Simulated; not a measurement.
# Lu4S8Mg2, PBE: a self-consistent calculation at fixed positions

Program: an electronic-structure code (development build), plane waves with its own PAW datasets. The cell is a crystal's, with a point defect. It was generated, and needn't be a real material.

## Input

Lengths are in Å, energies in eV and positions fractional. Keys for the starting density, mixing and convergence are left out.

```yaml
crystal:
  lattice:
    - [-0.058829, 5.508833, 5.602385]
    - [5.550051, -0.027596, 5.571152]
    - [5.533495, 5.461043, -0.011039]
  atoms:
    - { symbol: Lu, position: [0.61859, 0.63324, 0.615108] }
    - { symbol: Lu, position: [0.122301, 0.641656, 0.637498] }
    - { symbol: Lu, position: [0.60032, 0.635852, 0.131953] }
    - { symbol: Lu, position: [0.616862, 0.145087, 0.627655] }
    - { symbol: S, position: [0.350123, 0.373117, 0.381445] }
    - { symbol: S, position: [0.37374, 0.882163, 0.86113] }
    - { symbol: S, position: [0.392037, 0.387268, 0.84254] }
    - { symbol: S, position: [0.882157, 0.351752, 0.898732] }
    - { symbol: S, position: [0.865026, 0.373292, 0.394092] }
    - { symbol: S, position: [0.88148, 0.877615, 0.853199] }
    - { symbol: Mg, position: [0.373155, 0.873314, 0.386817] }
    - { symbol: S, position: [0.905486, 0.863943, 0.351301] }
    - { symbol: Mg, position: [0.012779, 0.983024, 0.985592] }
    - { symbol: S, position: [0.234812, 0.246342, 0.248499] }
kpoints:
  mp_grid: { grid: [3, 3, 3], shift: [0.5, 0.0, 0.0] }
magnetization:
  spin_polarized: false
scf:
  occupations: { method: cold, width: 0.0231 }
  lower_state_search: "off"
hamiltonian:
  pseudopotentials: { kind: paw }
  xc: pbe
basis:
  ecutwfc: 420
```

## Result

- Free energy: -70008.3262 eV per cell, -5000.5947 eV per atom (its zero depends on the PAW datasets)
- Energy extrapolated to zero smearing: -70008.3257 eV per cell
- Valence electrons: 168
- k-points at the start of the run: 14
- Spin: not polarised

Electrons near each atom are the smooth valence density's integral over a sphere (radii in Å: Lu 1.40, S 1.32, Mg 1.40). The spheres may overlap, only waves up to 11 Å⁻¹ are summed, and the values aren't ionic charges.

| Atom | Electrons |
|---|---|
| Lu 1 | 22.85 |
| Lu 2 | 22.88 |
| Lu 3 | 22.73 |
| Lu 4 | 22.82 |
| S 5 | 5.23 |
| S 6 | 5.40 |
| S 7 | 5.42 |
| S 8 | 5.29 |
| S 9 | 5.32 |
| S 10 | 5.47 |
| Mg 11 | 9.28 |
| S 12 | 5.33 |
| Mg 13 | 9.28 |
| S 14 | 5.18 |

Long-wave Fourier components of the smooth valence density, as its integral over the cell times exp(-iG·r), in electrons:

| h k l | d, Å | Re | Im |
|---|---|---|---|
| 1 0 0 | 6.466 | -27.5 | 18.5 |
| 0 1 0 | 6.418 | -18.3 | 31.8 |
| 0 0 1 | 6.391 | -27.3 | 26.0 |
| 1 1 1 | 6.375 | -29.5 | -17.9 |
| 1 1 0 | 5.592 | 11.2 | -4.45 |
| 0 1 1 | 5.571 | 6.73 | -2.47 |
| 1 0 1 | 5.498 | 6.97 | 3.33 |
| 1 0 -1 | 3.962 | 16.3 | -2.63 |
| 1 -1 0 | 3.940 | 6.99 | -1.20 |
| 1 2 1 | 3.932 | 6.88 | -0.05 |
| 2 1 1 | 3.928 | 15.5 | 2.11 |
| 0 1 -1 | 3.914 | 7.46 | -0.80 |
| 1 1 2 | 3.887 | 14.9 | -11.5 |
| 2 1 0 | 3.380 | 27.2 | 35.5 |

This state isn't known to be the ground state.
